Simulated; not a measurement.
# Se4K4Na4, PBE: a self-consistent calculation at fixed positions

Program: an electronic-structure code (development build), plane waves with its own PAW datasets. The cell is a known structure type with other elements put in, then strained and with its atoms displaced. It was generated, and needn't be a real material.

## Input

Lengths are in Å, energies in eV and positions fractional. Keys for the starting density, mixing and convergence are left out.

```yaml
crystal:
  lattice:
    - [8.12054, 0.147481, -0.13485]
    - [0.088859, 4.721584, -0.004167]
    - [-0.146624, -0.007521, 8.807792]
  atoms:
    - { symbol: Se, position: [0.307872, 0.26247, 0.887602] }
    - { symbol: Se, position: [0.205925, 0.755673, 0.407324] }
    - { symbol: Se, position: [0.799767, 0.258619, 0.614541] }
    - { symbol: Se, position: [0.692579, 0.660821, 0.071021] }
    - { symbol: K, position: [0.003075, 0.257198, 0.225567] }
    - { symbol: K, position: [0.4807, 0.707323, 0.709521] }
    - { symbol: K, position: [0.530507, 0.228624, 0.332135] }
    - { symbol: K, position: [0.981079, 0.718799, 0.80141] }
    - { symbol: Na, position: [0.173356, 0.226081, 0.574227] }
    - { symbol: Na, position: [0.375694, 0.717869, 0.047305] }
    - { symbol: Na, position: [0.623367, 0.256455, 0.903415] }
    - { symbol: Na, position: [0.842178, 0.767382, 0.400958] }
kpoints:
  mp_grid: { grid: [3, 4, 2], shift: [0.0, 0.0, 0.5] }
magnetization:
  spin_polarized: false
scf:
  occupations: { method: fermi_dirac }
  lower_state_search: "off"
hamiltonian:
  pseudopotentials: { kind: paw }
  xc: pbe
basis:
  ecutwfc: 420
```

## Result

- Free energy: -33984.8127 eV per cell, -2832.0677 eV per atom (its zero depends on the PAW datasets)
- Energy extrapolated to zero smearing: -33984.8127 eV per cell
- Valence electrons: 136
- k-points at the start of the run: 12
- Spin: not polarised

Electrons near each atom are the smooth valence density's integral over a sphere (radii in Å: Se 1.40, K 1.40, Na 1.40). The spheres may overlap, only waves up to 11 Å⁻¹ are summed, and the values aren't ionic charges.

| Atom | Electrons |
|---|---|
| Se 1 | 15.10 |
| Se 2 | 15.03 |
| Se 3 | 15.01 |
| Se 4 | 15.07 |
| K 5 | 7.84 |
| K 6 | 7.88 |
| K 7 | 7.83 |
| K 8 | 7.85 |
| Na 9 | 8.35 |
| Na 10 | 8.43 |
| Na 11 | 8.52 |
| Na 12 | 8.27 |

Long-wave Fourier components of the smooth valence density, as the integral over the cell of the density times exp(-iG·r), in electrons:

| h k l | d, Å | Re | Im |
|---|---|---|---|
| 0 0 1 | 8.804 | -0.44 | 6.80 |
| 1 0 0 | 8.113 | -5.29 | 0.75 |
| 1 0 -1 | 6.067 | -24.9 | 7.17 |
| 1 0 1 | 5.870 | -22.3 | -0.86 |
| 0 1 0 | 4.719 | -11.1 | -2.47 |
| 0 0 2 | 4.402 | 12.8 | 10.1 |
| 0 1 -1 | 4.161 | -30.2 | 4.31 |
| 0 1 1 | 4.158 | 8.77 | 1.62 |
| 1 1 0 | 4.146 | 5.43 | -4.93 |
| 2 0 0 | 4.056 | -23.7 | 1.91 |
| 1 -1 0 | 4.015 | 3.12 | -6.88 |
| 1 0 -2 | 3.924 | -30.9 | 0.55 |
| 1 0 2 | 3.816 | 17.0 | -5.28 |
| 1 1 -1 | 3.777 | -12.7 | -3.69 |

This state isn't known to be the ground state.
